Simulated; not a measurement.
# SbC4H12, r2SCAN: a self-consistent calculation at fixed positions

Program: an electronic-structure code (development build), plane waves with its own PAW datasets. The system is an isolated atom, molecule or cluster in a periodic box.

## Input

Lengths are in Å, energies in eV and positions fractional. Keys for the starting density, mixing and convergence are left out.

```yaml
crystal:
  lattice:
    - [13.47476, 0.0, 0.0]
    - [0.0, 13.47476, 0.0]
    - [0.0, 0.0, 13.47476]
  atoms:
    - { symbol: Sb, position: [0.5, 0.5, 0.5] }
    - { symbol: C, position: [0.58630088, 0.58630088, 0.58630088] }
    - { symbol: H, position: [0.570538834, 0.570538834, 0.664060947] }
    - { symbol: H, position: [0.664060947, 0.570538834, 0.570538834] }
    - { symbol: H, position: [0.570538834, 0.664060947, 0.570538834] }
    - { symbol: C, position: [0.58630088, 0.41369912, 0.41369912] }
    - { symbol: H, position: [0.632886909, 0.367113091, 0.460635204] }
    - { symbol: H, position: [0.539364796, 0.367113091, 0.367113091] }
    - { symbol: H, position: [0.632886909, 0.460635204, 0.367113091] }
    - { symbol: C, position: [0.41369912, 0.58630088, 0.41369912] }
    - { symbol: H, position: [0.367113091, 0.632886909, 0.460635204] }
    - { symbol: H, position: [0.460635204, 0.632886909, 0.367113091] }
    - { symbol: H, position: [0.367113091, 0.539364796, 0.367113091] }
    - { symbol: C, position: [0.41369912, 0.41369912, 0.58630088] }
    - { symbol: H, position: [0.429461166, 0.429461166, 0.664060947] }
    - { symbol: H, position: [0.335939053, 0.429461166, 0.570538834] }
    - { symbol: H, position: [0.429461166, 0.335939053, 0.570538834] }
kpoints:
  mp_grid: { grid: [1, 1, 1], shift: [0.0, 0.0, 0.0] }
magnetization:
  spin_polarized: true
scf:
  occupations: { method: fermi_dirac }
hamiltonian:
  pseudopotentials: { kind: paw }
  xc: r2scan
basis:
  ecutwfc: 500
```

## Result

- Free energy: -7695.2681 eV per cell, -452.6628 eV per atom (its zero depends on the PAW datasets)
- Energy extrapolated to zero smearing: -7695.2444 eV per cell
- Valence electrons: 43
- k-points at the start of the run: 1
- Spin: collinear, with every site's spin moment under 0.01 μB

Electrons near each atom are the smooth valence density's integral over a sphere (radii in Å: Sb 1.40, C 1.06, H 0.66). The spheres may overlap, only waves up to 11 Å⁻¹ are summed, and the values aren't ionic charges.

| Atom | Electrons |
|---|---|
| Sb 1 | 13.84 |
| C 2 | 4.53 |
| H 3 | 0.86 |
| H 4 | 0.86 |
| H 5 | 0.86 |
| C 6 | 4.53 |
| H 7 | 0.86 |
| H 8 | 0.86 |
| H 9 | 0.86 |
| C 10 | 4.53 |
| H 11 | 0.86 |
| H 12 | 0.86 |
| H 13 | 0.86 |
| C 14 | 4.53 |
| H 15 | 0.86 |
| H 16 | 0.86 |
| H 17 | 0.86 |

Long-wave Fourier components of the smooth valence density, as the integral over the cell of the density times exp(-iG·r), in electrons:

| h k l | d, Å | Re | Im |
|---|---|---|---|
| 0 0 1 | 13.475 | -36.7 | -0.04 |
| 0 1 0 | 13.475 | -36.7 | 0.00 |
| 1 0 0 | 13.475 | -36.7 | 0.00 |
| 0 1 1 | 9.528 | 31.6 | 0.00 |
| 0 1 -1 | 9.528 | 31.6 | 0.00 |
| 1 0 1 | 9.528 | 31.6 | 0.00 |
| 1 0 -1 | 9.528 | 31.6 | 0.00 |
| 1 1 0 | 9.528 | 31.5 | 0.00 |
| 1 -1 0 | 9.528 | 31.6 | 0.00 |
| 1 1 1 | 7.780 | -27.4 | -3.57 |
| 1 1 -1 | 7.780 | -27.4 | 3.57 |
| 1 -1 1 | 7.780 | -27.4 | 3.65 |
| 1 -1 -1 | 7.780 | -27.4 | -3.65 |
| 0 0 2 | 6.737 | 22.4 | 0.08 |

This state isn't known to be the ground state.
